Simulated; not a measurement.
# Yb2Cl2O4H4, a composed functional: a self-consistent calculation at fixed positions

Program: an electronic-structure code (development build), plane waves with its own PAW datasets. The cell is disordered. It was generated, and needn't be a real material.

## Input

Lengths are in Å, energies in eV and positions fractional. Keys for the starting density, mixing and convergence are left out.

```yaml
crystal:
  lattice:
    - [5.298962, -0.161074, -0.199955]
    - [0.793396, 5.970338, -0.230768]
    - [1.285075, 0.864338, 4.622922]
  atoms:
    - { symbol: Yb, position: [0.595054, 0.229384, 0.607899] }
    - { symbol: Yb, position: [0.583184, 0.789581, 0.206337] }
    - { symbol: Cl, position: [0.860747, 0.621294, 0.676372] }
    - { symbol: Cl, position: [0.977449, 0.376206, 0.073776] }
    - { symbol: O, position: [0.128983, 0.176792, 0.48379] }
    - { symbol: O, position: [0.345652, 0.822294, 0.756609] }
    - { symbol: H, position: [0.132928, 0.806809, 0.491466] }
    - { symbol: H, position: [0.213666, 0.609966, 0.689702] }
    - { symbol: O, position: [0.11876, 0.084896, 0.879456] }
    - { symbol: O, position: [0.124321, 0.599675, 0.283305] }
    - { symbol: H, position: [0.157006, 0.417581, 0.600664] }
    - { symbol: H, position: [0.167088, 0.020714, 0.205878] }
kpoints:
  mp_grid: { grid: [4, 3, 4], shift: [0.0, 0.0, 0.0] }
magnetization:
  spin_polarized: false
scf:
  occupations: { method: fermi_dirac }
  lower_state_search: standard
hamiltonian:
  pseudopotentials: { kind: paw }
  xc: { exchange: r2scan, correlation: pbe }
basis:
  ecutwfc: 500
```

## Result

- Free energy: -32097.8027 eV per cell, -2674.8169 eV per atom (its zero depends on the PAW datasets)
- Energy extrapolated to zero smearing: -32097.6727 eV per cell
- Valence electrons: 90
- k-points at the start of the run: 26
- Spin: not polarised

Electrons near each atom are the smooth valence density's integral over a sphere (radii in Å: Yb 1.40, Cl 1.28, O 0.95, H 0.66). The spheres may overlap, only waves up to 11 Å⁻¹ are summed, and the values aren't ionic charges.

| Atom | Electrons |
|---|---|
| Yb 1 | 21.86 |
| Yb 2 | 21.87 |
| Cl 3 | 6.42 |
| Cl 4 | 6.28 |
| O 5 | 5.43 |
| O 6 | 5.43 |
| H 7 | 0.47 |
| H 8 | 0.51 |
| O 9 | 5.37 |
| O 10 | 5.49 |
| H 11 | 0.51 |
| H 12 | 0.49 |

Long-wave Fourier components of the smooth valence density, as its integral over the cell times exp(-iG·r), in electrons:

| h k l | d, Å | Re | Im |
|---|---|---|---|
| 0 1 0 | 5.922 | 4.43 | 0.91 |
| 1 0 0 | 5.161 | -15.4 | 7.69 |
| 0 0 1 | 4.696 | -11.6 | -0.70 |
| 1 1 0 | 4.026 | -10.1 | -9.71 |
| 0 1 1 | 3.995 | 24.5 | 19.9 |
| 1 0 1 | 3.902 | 10.5 | -1.71 |
| 1 -1 0 | 3.768 | -11.3 | 4.03 |
| 1 1 1 | 3.567 | -20.4 | -1.29 |
| 0 1 -1 | 3.428 | -22.6 | 13.2 |
| 1 0 -1 | 3.161 | 4.73 | -5.33 |
| 1 -1 1 | 3.018 | 34.0 | 6.98 |
| 0 2 0 | 2.961 | -31.5 | -4.17 |
| 1 -1 -1 | 2.865 | -18.5 | 22.2 |
| 1 1 -1 | 2.717 | 5.17 | -32.6 |

This state isn't known to be the ground state.
